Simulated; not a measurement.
# In2Sm2Ag4, LDA: a self-consistent calculation at fixed positions

Program: an electronic-structure code (development build), plane waves with its own PAW datasets. The cell is strained, with displaced atoms. It was generated, and needn't be a real material.

## Input

Lengths are in Å, energies in eV and positions fractional. Keys for the starting density, mixing and convergence are left out.

```yaml
crystal:
  lattice:
    - [-3.50353, 6.938567, 3.432059]
    - [3.438943, -0.039645, 3.446762]
    - [3.411459, 3.429328, -0.012161]
  atoms:
    - { symbol: In, position: [0.999051, 0.013722, 0.985269] }
    - { symbol: In, position: [0.480131, 0.485374, 0.007862] }
    - { symbol: Sm, position: [0.234962, 0.705072, 0.551919] }
    - { symbol: Sm, position: [0.743499, 0.28031, 0.465785] }
    - { symbol: Ag, position: [0.105822, 0.338715, 0.264541] }
    - { symbol: Ag, position: [0.629076, 0.90381, 0.226354] }
    - { symbol: Ag, position: [0.387153, 0.149727, 0.705717] }
    - { symbol: Ag, position: [0.87838, 0.637685, 0.720269] }
kpoints:
  mp_grid: { grid: [3, 4, 5], shift: [0.5, 0.5, 0.5] }
magnetization:
  spin_polarized: false
scf:
  occupations: { method: fermi_dirac }
  lower_state_search: "off"
hamiltonian:
  pseudopotentials: { kind: paw }
  xc: lda
basis:
  ecutwfc: 420
```

## Result

- Free energy: -56837.9515 eV per cell, -7104.7439 eV per atom (its zero depends on the PAW datasets)
- Energy extrapolated to zero smearing: -56837.1169 eV per cell
- Valence electrons: 134
- k-points at the start of the run: 30
- Spin: not polarised

Electrons near each atom are the smooth valence density's integral over a sphere (radii in Å: In 1.40, Sm 1.40, Ag 1.40). The spheres may overlap, only waves up to 11 Å⁻¹ are summed, and the values aren't ionic charges.

| Atom | Electrons |
|---|---|
| In 1 | 11.58 |
| In 2 | 11.55 |
| Sm 3 | 13.81 |
| Sm 4 | 13.82 |
| Ag 5 | 18.22 |
| Ag 6 | 18.16 |
| Ag 7 | 18.21 |
| Ag 8 | 18.19 |

Long-wave Fourier components of the smooth valence density, as its integral over the cell times exp(-iG·r), in electrons:

| h k l | d, Å | Re | Im |
|---|---|---|---|
| 1 0 0 | 8.002 | 1.96 | 1.30 |
| 0 1 0 | 4.171 | -1.73 | -6.93 |
| 1 0 1 | 4.156 | 4.67 | 1.67 |
| 0 1 1 | 4.130 | -2.66 | -2.10 |
| 1 -1 0 | 4.012 | -1.40 | 0.52 |
| 2 0 0 | 4.001 | 2.48 | -0.28 |
| 0 0 1 | 3.970 | -8.37 | 0.98 |
| 1 1 1 | 3.951 | -4.17 | -0.04 |
| 2 0 1 | 3.459 | -19.1 | -3.04 |
| 1 1 0 | 3.449 | -18.2 | 6.00 |
| 1 -1 -1 | 3.441 | -18.5 | 6.84 |
| 2 -1 0 | 3.194 | 4.85 | -0.88 |
| 1 0 -1 | 3.158 | -7.14 | 1.69 |
| 2 1 1 | 3.151 | -3.97 | 2.27 |

This state isn't known to be the ground state.
